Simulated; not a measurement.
# TmTi, PBEsol: a self-consistent calculation at fixed positions

Program: an electronic-structure code (development build), plane waves with its own PAW datasets. The cell is a known structure type with other elements put in, at an estimated volume. It was generated, and needn't be a real material.

## Input

Lengths are in Å, energies in eV and positions fractional. Keys for the starting density, mixing and convergence are left out.

```yaml
crystal:
  lattice:
    - [3.465356, 0.0, 0.0]
    - [0.0, 3.465356, 0.0]
    - [0.0, 0.0, 3.465356]
  atoms:
    - { symbol: Tm, position: [0.0, 0.0, 0.0] }
    - { symbol: Ti, position: [0.5, 0.5, 0.5] }
kpoints:
  mp_grid: { grid: [5, 5, 5], shift: [0.5, 0.5, 0.5] }
magnetization:
  spin_polarized: false
scf:
  occupations: { method: fermi_dirac, width: 0.0434 }
  lower_state_search: "off"
hamiltonian:
  pseudopotentials: { kind: paw }
  xc: pbesol
basis:
  ecutwfc: 420
```

## Result

- Free energy: -15268.4525 eV per cell, -7634.2263 eV per atom (its zero depends on the PAW datasets)
- Energy extrapolated to zero smearing: -15268.4284 eV per cell
- Valence electrons: 35
- k-points at the start of the run: 10
- Spin: not polarised

Electrons near each atom are the smooth valence density's integral over a sphere (radii in Å: Tm 1.40, Ti 1.40). The spheres may overlap, only waves up to 11 Å⁻¹ are summed, and the values aren't ionic charges.

| Atom | Electrons |
|---|---|
| Tm 1 | 21.13 |
| Ti 2 | 10.82 |

Long-wave Fourier components of the smooth valence density, as its integral over the cell times exp(-iG·r), in electrons:

| h k l | d, Å | Re | Im |
|---|---|---|---|
| 0 0 1 | 3.465 | 8.95 | 0.00 |
| 0 1 0 | 3.465 | 8.95 | 0.00 |
| 1 0 0 | 3.465 | 8.95 | 0.00 |
| 0 1 1 | 2.450 | 19.8 | 0.00 |
| 0 1 -1 | 2.450 | 19.8 | 0.00 |
| 1 0 1 | 2.450 | 19.8 | 0.00 |
| 1 0 -1 | 2.450 | 19.8 | 0.00 |
| 1 1 0 | 2.450 | 19.8 | 0.00 |
| 1 -1 0 | 2.450 | 19.8 | 0.00 |
| 1 1 1 | 2.001 | 6.81 | 0.00 |
| 1 1 -1 | 2.001 | 6.81 | 0.00 |
| 1 -1 1 | 2.001 | 6.81 | 0.00 |
| 1 -1 -1 | 2.001 | 6.81 | 0.00 |
| 0 0 2 | 1.733 | 13.9 | 0.00 |

This state isn't known to be the ground state.
